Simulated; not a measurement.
# ZrCs2Cl6, r2SCAN: a self-consistent calculation at fixed positions

Program: an electronic-structure code (development build), plane waves with its own PAW datasets. The cell is a slab in vacuum. It was generated, and needn't be a real material.

## Input

Lengths are in Å, energies in eV and positions fractional. Keys for the starting density, mixing and convergence are left out.

```yaml
crystal:
  lattice:
    - [7.097238, 0.0, 0.0]
    - [-3.633238, -6.301172, 0.0]
    - [0.0, 0.0, 15.276359]
  atoms:
    - { symbol: Zr, position: [0.197427, 0.850658, 0.191657] }
    - { symbol: Cs, position: [0.555435, 0.529081, 0.286529] }
    - { symbol: Cs, position: [0.861522, 0.176318, 0.09304] }
    - { symbol: Cl, position: [0.341588, 0.145367, 0.109393] }
    - { symbol: Cl, position: [0.530087, 0.023402, 0.290731] }
    - { symbol: Cl, position: [0.039593, 0.519144, 0.289142] }
    - { symbol: Cl, position: [0.882321, 0.680723, 0.102495] }
    - { symbol: Cl, position: [0.027195, 0.011955, 0.285278] }
    - { symbol: Cl, position: [0.352425, 0.679171, 0.092664] }
kpoints:
  mp_grid: { grid: [3, 3, 1], shift: [0.0, 0.5, 0.0] }
magnetization:
  spin_polarized: false
scf:
  occupations: { method: fermi_dirac }
  lower_state_search: "off"
hamiltonian:
  pseudopotentials: { kind: paw }
  xc: r2scan
basis:
  ecutwfc: 500
```

## Result

- Free energy: -22087.9515 eV per cell, -2454.2168 eV per atom (its zero depends on the PAW datasets)
- Energy extrapolated to zero smearing: -22087.9515 eV per cell
- Valence electrons: 72
- k-points at the start of the run: 5
- Spin: not polarised

Electrons near each atom are the smooth valence density's integral over a sphere (radii in Å: Zr 1.40, Cs 1.40, Cl 1.28). The spheres may overlap, only waves up to 11 Å⁻¹ are summed, and the values aren't ionic charges.

| Atom | Electrons |
|---|---|
| Zr 1 | 10.04 |
| Cs 2 | 6.68 |
| Cs 3 | 6.68 |
| Cl 4 | 6.36 |
| Cl 5 | 6.24 |
| Cl 6 | 6.24 |
| Cl 7 | 6.30 |
| Cl 8 | 6.25 |
| Cl 9 | 6.25 |

Long-wave Fourier components of the smooth valence density, as its integral over the cell times exp(-iG·r), in electrons:

| h k l | d, Å | Re | Im |
|---|---|---|---|
| 0 0 1 | 15.276 | 20.8 | -56.0 |
| 0 0 2 | 7.638 | -22.8 | -19.7 |
| 0 1 0 | 6.301 | 6.71 | 8.73 |
| 1 -1 0 | 6.219 | -6.71 | -8.54 |
| 1 0 0 | 6.148 | 4.63 | -9.03 |
| 0 1 1 | 5.825 | 10.6 | -2.69 |
| 0 1 -1 | 5.825 | -4.61 | 8.82 |
| 1 -1 1 | 5.760 | -11.6 | 2.99 |
| 1 -1 -1 | 5.760 | 5.38 | -7.36 |
| 1 0 1 | 5.704 | -5.46 | -7.47 |
| 1 0 -1 | 5.704 | 10.7 | -0.35 |
| 0 0 3 | 5.092 | 0.39 | -0.30 |
| 0 1 2 | 4.861 | 1.27 | -9.55 |
| 0 1 -2 | 4.861 | -8.39 | -0.34 |

This state isn't known to be the ground state.
